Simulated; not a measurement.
# InScAg2, r2SCAN: a self-consistent calculation at fixed positions

Program: an electronic-structure code (development build), plane waves with its own PAW datasets. The cell is a known structure type with other elements put in, then strained and with its atoms displaced. It was generated, and needn't be a real material.

## Input

Lengths are in Å, energies in eV and positions fractional. Keys for the starting density, mixing and convergence are left out.

```yaml
crystal:
  lattice:
    - [0.04999, 3.48005, 3.39399]
    - [3.327182, 0.076438, 3.367543]
    - [3.40507, 3.53149, -0.00145]
  atoms:
    - { symbol: In, position: [0.999754, 0.99009, 0.995511] }
    - { symbol: Sc, position: [0.503532, 0.51784, 0.489354] }
    - { symbol: Ag, position: [0.22755, 0.248781, 0.267989] }
    - { symbol: Ag, position: [0.742599, 0.741494, 0.750948] }
kpoints:
  mp_grid: { grid: [5, 5, 5], shift: [0.5, 0.0, 0.0] }
magnetization:
  spin_polarized: false
scf:
  occupations: { method: fermi_dirac }
  lower_state_search: "off"
hamiltonian:
  pseudopotentials: { kind: paw }
  xc: r2scan
basis:
  ecutwfc: 500
```

## Result

- Free energy: -22961.5946 eV per cell, -5740.3986 eV per atom (its zero depends on the PAW datasets)
- Energy extrapolated to zero smearing: -22961.5705 eV per cell
- Valence electrons: 62
- k-points at the start of the run: 63
- Spin: not polarised

Electrons near each atom are the smooth valence density's integral over a sphere (radii in Å: In 1.40, Sc 1.40, Ag 1.40). The spheres may overlap, only waves up to 11 Å⁻¹ are summed, and the values aren't ionic charges.

| Atom | Electrons |
|---|---|
| In 1 | 11.52 |
| Sc 2 | 9.43 |
| Ag 3 | 18.17 |
| Ag 4 | 18.16 |

Long-wave Fourier components of the smooth valence density, as the integral over the cell of the density times exp(-iG·r), in electrons:

| h k l | d, Å | Re | Im |
|---|---|---|---|
| 0 0 1 | 3.971 | 0.07 | -0.16 |
| 1 1 1 | 3.967 | 2.49 | 1.44 |
| 1 0 0 | 3.892 | 3.02 | 0.32 |
| 0 1 0 | 3.851 | 0.98 | 1.40 |
| 1 0 1 | 3.466 | -12.3 | -0.39 |
| 1 1 0 | 3.381 | -12.0 | -3.82 |
| 0 1 1 | 3.339 | -12.1 | 1.22 |
| 1 1 2 | 2.451 | 32.4 | 0.84 |
| 2 1 1 | 2.429 | 31.9 | 3.44 |
| 0 1 -1 | 2.411 | 31.7 | 1.18 |
| 1 0 -1 | 2.386 | 31.2 | 2.53 |
| 1 2 1 | 2.366 | 31.0 | 1.97 |
| 1 -1 0 | 2.361 | 31.1 | 1.37 |
| 2 1 2 | 2.103 | 0.04 | 0.65 |

This state isn't known to be the ground state.
